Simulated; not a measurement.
# Pb2F6Cs2, r2SCAN: a self-consistent calculation at fixed positions

Program: an electronic-structure code (development build), plane waves with its own PAW datasets. The cell is strained, with displaced atoms. It was generated, and needn't be a real material.

## Input

Lengths are in Å, energies in eV and positions fractional. Keys for the starting density, mixing and convergence are left out.

```yaml
crystal:
  lattice:
    - [9.635101, -0.048525, -0.044485]
    - [-0.024262, 4.890514, 0.091085]
    - [-0.022243, 0.091085, 4.700535]
  atoms:
    - { symbol: Pb, position: [0.979709, 0.048859, 0.991408] }
    - { symbol: Pb, position: [0.520798, 0.986057, 0.99009] }
    - { symbol: F, position: [0.242688, 0.041356, 0.042359] }
    - { symbol: F, position: [0.731575, 0.014014, 0.986581] }
    - { symbol: F, position: [0.014755, 0.53777, 0.029418] }
    - { symbol: F, position: [0.483542, 0.448857, 0.012751] }
    - { symbol: F, position: [0.007988, 0.940006, 0.549479] }
    - { symbol: F, position: [0.465947, 0.007631, 0.512811] }
    - { symbol: Cs, position: [0.26322, 0.578848, 0.465593] }
    - { symbol: Cs, position: [0.754424, 0.467971, 0.460776] }
kpoints:
  mp_grid: { grid: [2, 4, 4], shift: [0.0, 0.0, 0.5] }
magnetization:
  spin_polarized: false
scf:
  occupations: { method: fermi_dirac, width: 0.1242 }
  lower_state_search: "off"
hamiltonian:
  pseudopotentials: { kind: paw }
  xc: r2scan
basis:
  ecutwfc: 500
```

## Result

- Free energy: -40080.2296 eV per cell, -4008.0230 eV per atom (its zero depends on the PAW datasets)
- Energy extrapolated to zero smearing: -40080.2296 eV per cell
- Valence electrons: 88
- k-points at the start of the run: 16
- Spin: not polarised

Electrons near each atom are the smooth valence density's integral over a sphere (radii in Å: Pb 1.40, F 0.96, Cs 1.40). The spheres may overlap, only waves up to 11 Å⁻¹ are summed, and the values aren't ionic charges.

| Atom | Electrons |
|---|---|
| Pb 1 | 11.83 |
| Pb 2 | 11.98 |
| F 3 | 6.67 |
| F 4 | 6.79 |
| F 5 | 6.69 |
| F 6 | 6.70 |
| F 7 | 6.71 |
| F 8 | 6.71 |
| Cs 9 | 6.69 |
| Cs 10 | 6.67 |

Long-wave Fourier components of the smooth valence density, as the integral over the cell of the density times exp(-iG·r), in electrons:

| h k l | d, Å | Re | Im |
|---|---|---|---|
| 1 0 0 | 9.634 | -0.78 | -0.16 |
| 0 1 0 | 4.888 | 22.8 | -1.34 |
| 2 0 0 | 4.817 | 21.5 | 1.36 |
| 0 0 1 | 4.698 | 22.9 | -1.80 |
| 1 -1 0 | 4.376 | -3.73 | -0.38 |
| 1 1 0 | 4.342 | 1.48 | 3.71 |
| 1 0 -1 | 4.238 | 2.04 | 2.54 |
| 1 0 1 | 4.208 | -2.25 | 3.71 |
| 0 1 1 | 3.453 | 11.7 | -1.92 |
| 2 -1 0 | 3.448 | 9.83 | -1.68 |
| 2 1 0 | 3.414 | 12.3 | -0.12 |
| 2 0 -1 | 3.379 | 12.3 | -8.70 |
| 2 0 1 | 3.348 | 12.2 | -0.12 |
| 0 1 -1 | 3.325 | 12.3 | -12.0 |

This state isn't known to be the ground state.
